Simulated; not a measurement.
# Al9Sr5, PBE: a self-consistent calculation at fixed positions

Program: an electronic-structure code (development build), plane waves with its own PAW datasets. The cell is a slab in vacuum. It was generated, and needn't be a real material.

## Input

Lengths are in Å, energies in eV and positions fractional. Keys for the starting density, mixing and convergence are left out.

```yaml
crystal:
  lattice:
    - [5.872091, 0.0, 0.0]
    - [-2.779486, -5.35847, 0.0]
    - [0.0, 0.0, 27.01288195]
  atoms:
    - { symbol: Al, position: [0.938487, 0.04352, 0.39175173] }
    - { symbol: Al, position: [0.238091, 0.711093, 0.50215621] }
    - { symbol: Al, position: [0.203486, 0.713877, 0.66289108] }
    - { symbol: Al, position: [0.789675, 0.211104, 0.31640931] }
    - { symbol: Al, position: [0.285257, 0.207553, 0.31466469] }
    - { symbol: Al, position: [0.781291, 0.697, 0.31821127] }
    - { symbol: Al, position: [0.39936, 0.544197, 0.5755861] }
    - { symbol: Al, position: [0.381236, 0.057616, 0.57586868] }
    - { symbol: Al, position: [0.8806, 0.553056, 0.57836275] }
    - { symbol: Sr, position: [0.879374, 0.055975, 0.64096941] }
    - { symbol: Sr, position: [0.534229, 0.395321, 0.68533532] }
    - { symbol: Sr, position: [0.57943, 0.368186, 0.44642403] }
    - { symbol: Sr, position: [0.906619, 0.037858, 0.51107837] }
    - { symbol: Sr, position: [0.265642, 0.702491, 0.38080728] }
kpoints:
  mp_grid: { grid: [4, 4, 1], shift: [0.0, 0.5, 0.0] }
magnetization:
  spin_polarized: false
scf:
  occupations: { method: fermi_dirac }
  lower_state_search: "off"
hamiltonian:
  pseudopotentials: { kind: paw }
  xc: pbe
efield:
  axis: 3
  dipole_correction: true
  amplitude: 0.148
basis:
  ecutwfc: 420
```

## Result

- Free energy: -22558.1416 eV per cell, -1611.2958 eV per atom (its zero depends on the PAW datasets)
- Energy extrapolated to zero smearing: -22557.9975 eV per cell
- Valence electrons: 77
- k-points at the start of the run: 8
- Spin: not polarised

Electrons near each atom are the smooth valence density's integral over a sphere (radii in Å: Al 1.40, Sr 1.40). The spheres may overlap, only waves up to 11 Å⁻¹ are summed, and the values aren't ionic charges.

| Atom | Electrons |
|---|---|
| Al 1 | 2.00 |
| Al 2 | 1.99 |
| Al 3 | 1.85 |
| Al 4 | 1.83 |
| Al 5 | 1.78 |
| Al 6 | 1.79 |
| Al 7 | 1.97 |
| Al 8 | 1.93 |
| Al 9 | 1.94 |
| Sr 10 | 8.07 |
| Sr 11 | 8.02 |
| Sr 12 | 7.97 |
| Sr 13 | 8.08 |
| Sr 14 | 8.05 |

Long-wave Fourier components of the smooth valence density, as its integral over the cell times exp(-iG·r), in electrons:

| h k l | d, Å | Re | Im |
|---|---|---|---|
| 0 0 1 | 27.013 | -54.7 | 4.07 |
| 0 0 2 | 13.506 | 10.4 | -2.74 |
| 0 0 3 | 9.004 | 15.7 | -3.47 |
| 0 0 4 | 6.753 | -10.7 | 8.18 |
| 0 0 5 | 5.403 | -5.83 | -5.84 |
| 0 1 0 | 5.359 | 0.63 | -5.13 |
| 0 1 1 | 5.256 | 3.15 | 4.04 |
| 0 1 -1 | 5.256 | -7.62 | 1.88 |
| 1 0 0 | 5.213 | -1.42 | 4.42 |
| 1 0 1 | 5.118 | -6.05 | -4.22 |
| 1 0 -1 | 5.118 | 4.72 | -2.46 |
| 1 -1 0 | 5.086 | 6.43 | 0.83 |
| 1 -1 1 | 4.998 | -3.97 | 5.06 |
| 1 -1 -1 | 4.998 | -4.12 | -8.79 |

This state isn't known to be the ground state.
